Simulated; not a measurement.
# Pb2I4, a composed functional: a self-consistent calculation at fixed positions

Program: an electronic-structure code (development build), plane waves with its own PAW datasets. The cell is strained, with displaced atoms. It was generated, and needn't be a real material.

## Input

Lengths are in Å, energies in eV and positions fractional. Keys for the starting density, mixing and convergence are left out.

```yaml
crystal:
  lattice:
    - [4.472802, 0.020965, -0.005334]
    - [-2.218245, 3.852495, 0.001706]
    - [-0.016338, -0.0034, 13.655408]
  atoms:
    - { symbol: Pb, position: [0.314133, 0.677105, 0.997754] }
    - { symbol: Pb, position: [0.67169, 0.326506, 0.505624] }
    - { symbol: I, position: [0.326835, 0.669634, 0.360581] }
    - { symbol: I, position: [0.655932, 0.34551, 0.865406] }
    - { symbol: I, position: [0.010581, 0.001857, 0.642312] }
    - { symbol: I, position: [0.999225, 0.000496, 0.138441] }
kpoints:
  mp_grid: { grid: [5, 5, 2], shift: [0.5, 0.0, 0.0] }
magnetization:
  spin_polarized: false
scf:
  occupations: { method: fermi_dirac }
  lower_state_search: "off"
hamiltonian:
  pseudopotentials: { kind: paw }
  xc: { exchange: { rpw86: 0.5, rpbe: 0.5 }, correlation: pbesol }
basis:
  ecutwfc: 420
```

## Result

- Free energy: -54164.7474 eV per cell, -9027.4579 eV per atom (its zero depends on the PAW datasets)
- Energy extrapolated to zero smearing: -54164.7474 eV per cell
- Valence electrons: 96
- k-points at the start of the run: 26
- Spin: not polarised

Electrons near each atom are the smooth valence density's integral over a sphere (radii in Å: Pb 1.40, I 1.40). The spheres may overlap, only waves up to 11 Å⁻¹ are summed, and the values aren't ionic charges.

| Atom | Electrons |
|---|---|
| Pb 1 | 11.87 |
| Pb 2 | 11.85 |
| I 3 | 15.09 |
| I 4 | 15.12 |
| I 5 | 15.10 |
| I 6 | 15.10 |

Long-wave Fourier components of the smooth valence density, as its integral over the cell times exp(-iG·r), in electrons:

| h k l | d, Å | Re | Im |
|---|---|---|---|
| 0 0 1 | 13.655 | 0.70 | 0.57 |
| 0 0 2 | 6.828 | 13.5 | -0.29 |
| 0 0 3 | 4.552 | 1.17 | 1.65 |
| 1 0 0 | 3.887 | 3.93 | -1.78 |
| 0 1 0 | 3.863 | 3.24 | 0.52 |
| 1 -1 0 | 3.855 | 1.94 | -2.34 |
| 1 0 -1 | 3.740 | 15.1 | -1.55 |
| 1 0 1 | 3.736 | -14.9 | -3.06 |
| 0 1 -1 | 3.717 | -15.9 | 3.48 |
| 0 1 1 | 3.716 | 15.2 | 2.22 |
| 1 -1 -1 | 3.712 | -15.9 | -0.66 |
| 1 -1 1 | 3.708 | 17.3 | 2.61 |
| 0 0 4 | 3.414 | -25.5 | 1.08 |
| 1 0 -2 | 3.381 | -10.3 | 33.4 |

This state isn't known to be the ground state.
